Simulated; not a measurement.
# Ba3Bi3Na3, PBE: a self-consistent calculation at fixed positions

Program: an electronic-structure code (development build), plane waves with its own PAW datasets. The cell matches entry 1535327 of the Crystallography Open Database, at 1.014 times its volume per atom.

## Input

Lengths are in Å, energies in eV and positions fractional. Keys for the starting density, mixing and convergence are left out.

```yaml
crystal:
  lattice:
    - [4.314868, 7.473567, 0.0]
    - [-4.314868, 7.473567, 0.0]
    - [0.0, 0.0, 5.113955]
  atoms:
    - { symbol: Ba, position: [0.4195, 0.5805, 0.0] }
    - { symbol: Ba, position: [0.5805, 0.0, 0.0] }
    - { symbol: Ba, position: [0.0, 0.4195, 0.0] }
    - { symbol: Bi, position: [0.0, 0.0, 0.0] }
    - { symbol: Na, position: [0.241, 0.0, 0.5] }
    - { symbol: Na, position: [0.0, 0.759, 0.5] }
    - { symbol: Na, position: [0.759, 0.241, 0.5] }
    - { symbol: Bi, position: [0.6667, 0.6666, 0.5] }
    - { symbol: Bi, position: [0.3333, 0.3334, 0.5] }
kpoints:
  mp_grid: { grid: [3, 3, 4], shift: [0.0, 0.0, 0.5] }
magnetization:
  spin_polarized: false
scf:
  occupations: { method: fermi_dirac }
  lower_state_search: "off"
hamiltonian:
  pseudopotentials: { kind: paw }
  xc: pbe
basis:
  ecutwfc: 420
```

## Result

- Free energy: -59504.6424 eV per cell, -6611.6269 eV per atom (its zero depends on the PAW datasets)
- Energy extrapolated to zero smearing: -59504.6414 eV per cell
- Valence electrons: 102
- k-points at the start of the run: 8
- Spin: not polarised

Electrons near each atom are the smooth valence density's integral over a sphere (radii in Å: Ba 1.40, Bi 1.40, Na 1.40). The spheres may overlap, only waves up to 11 Å⁻¹ are summed, and the values aren't ionic charges.

| Atom | Electrons |
|---|---|
| Ba 1 | 7.35 |
| Ba 2 | 7.35 |
| Ba 3 | 7.35 |
| Bi 4 | 12.94 |
| Na 5 | 8.27 |
| Na 6 | 8.27 |
| Na 7 | 8.27 |
| Bi 8 | 12.96 |
| Bi 9 | 12.96 |

Long-wave Fourier components of the smooth valence density, as its integral over the cell times exp(-iG·r), in electrons:

| h k l | d, Å | Re | Im |
|---|---|---|---|
| 0 1 0 | 7.474 | 3.23 | 0.00 |
| 1 1 0 | 7.474 | 3.24 | 0.00 |
| 1 0 0 | 7.474 | 3.24 | 0.00 |
| 0 0 1 | 5.114 | -16.0 | 0.00 |
| 1 2 0 | 4.315 | 19.3 | -3.95 |
| 1 -1 0 | 4.315 | 19.3 | -3.95 |
| 2 1 0 | 4.315 | 19.3 | 3.95 |
| 0 1 1 | 4.221 | 9.04 | 0.00 |
| 0 1 -1 | 4.221 | 9.04 | 0.00 |
| 1 1 1 | 4.221 | 9.03 | 0.00 |
| 1 1 -1 | 4.221 | 9.03 | 0.00 |
| 1 0 1 | 4.221 | 9.03 | 0.00 |
| 1 0 -1 | 4.221 | 9.03 | 0.00 |
| 0 2 0 | 3.737 | 2.72 | 0.00 |

This state isn't known to be the ground state.
